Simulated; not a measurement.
# MnCl2, PBE: a self-consistent calculation at fixed positions

Program: an electronic-structure code (development build), plane waves with its own PAW datasets. The cell is disordered. It was generated, and needn't be a real material.

## Input

Lengths are in Å, energies in eV and positions fractional. Keys for the starting density, mixing and convergence are left out.

```yaml
crystal:
  lattice:
    - [3.723089, 0.138822, -0.024837]
    - [-0.100479, 4.454563, 0.415939]
    - [-0.519578, -0.461083, 4.137324]
  atoms:
    - { symbol: Mn, position: [0.178259, 0.032588, 0.681169] }
    - { symbol: Cl, position: [0.626502, 0.231033, 0.218667] }
    - { symbol: Cl, position: [0.701444, 0.553864, 0.737629] }
kpoints:
  mp_grid: { grid: [5, 4, 4], shift: [0.0, 0.5, 0.5] }
magnetization:
  spin_polarized: false
scf:
  occupations: { method: fermi_dirac }
  lower_state_search: "off"
hamiltonian:
  pseudopotentials: { kind: paw }
  xc: pbe
basis:
  ecutwfc: 420
```

## Result

- Free energy: -6054.8050 eV per cell, -2018.2683 eV per atom (its zero depends on the PAW datasets)
- Energy extrapolated to zero smearing: -6054.6218 eV per cell
- Valence electrons: 29
- k-points at the start of the run: 40
- Spin: not polarised

Electrons near each atom are the smooth valence density's integral over a sphere (radii in Å: Mn 1.40, Cl 1.28). The spheres may overlap, only waves up to 11 Å⁻¹ are summed, and the values aren't ionic charges.

| Atom | Electrons |
|---|---|
| Mn 1 | 13.66 |
| Cl 2 | 6.14 |
| Cl 3 | 6.15 |

Long-wave Fourier components of the smooth valence density, as the integral over the cell of the density times exp(-iG·r), in electrons:

| h k l | d, Å | Re | Im |
|---|---|---|---|
| 0 1 0 | 4.474 | 7.84 | -5.83 |
| 0 0 1 | 4.157 | -4.45 | 10.9 |
| 1 0 0 | 3.692 | 0.54 | -2.92 |
| 0 1 -1 | 3.066 | -1.18 | -5.38 |
| 0 1 1 | 3.026 | -6.61 | 5.62 |
| 1 0 -1 | 2.965 | -9.78 | -1.31 |
| 1 1 0 | 2.865 | 4.24 | -10.4 |
| 1 -1 0 | 2.831 | 5.49 | -12.3 |
| 1 0 1 | 2.593 | 4.99 | 8.53 |
| 1 1 -1 | 2.494 | -13.2 | 3.91 |
| 1 -1 -1 | 2.450 | -9.84 | -5.45 |
| 1 1 1 | 2.244 | 10.2 | 4.50 |
| 1 -1 1 | 2.243 | 3.93 | 10.0 |
| 0 2 0 | 2.237 | 7.40 | -5.14 |

This state isn't known to be the ground state. Spin polarisation was switched off, and a magnetic state may lie much lower.
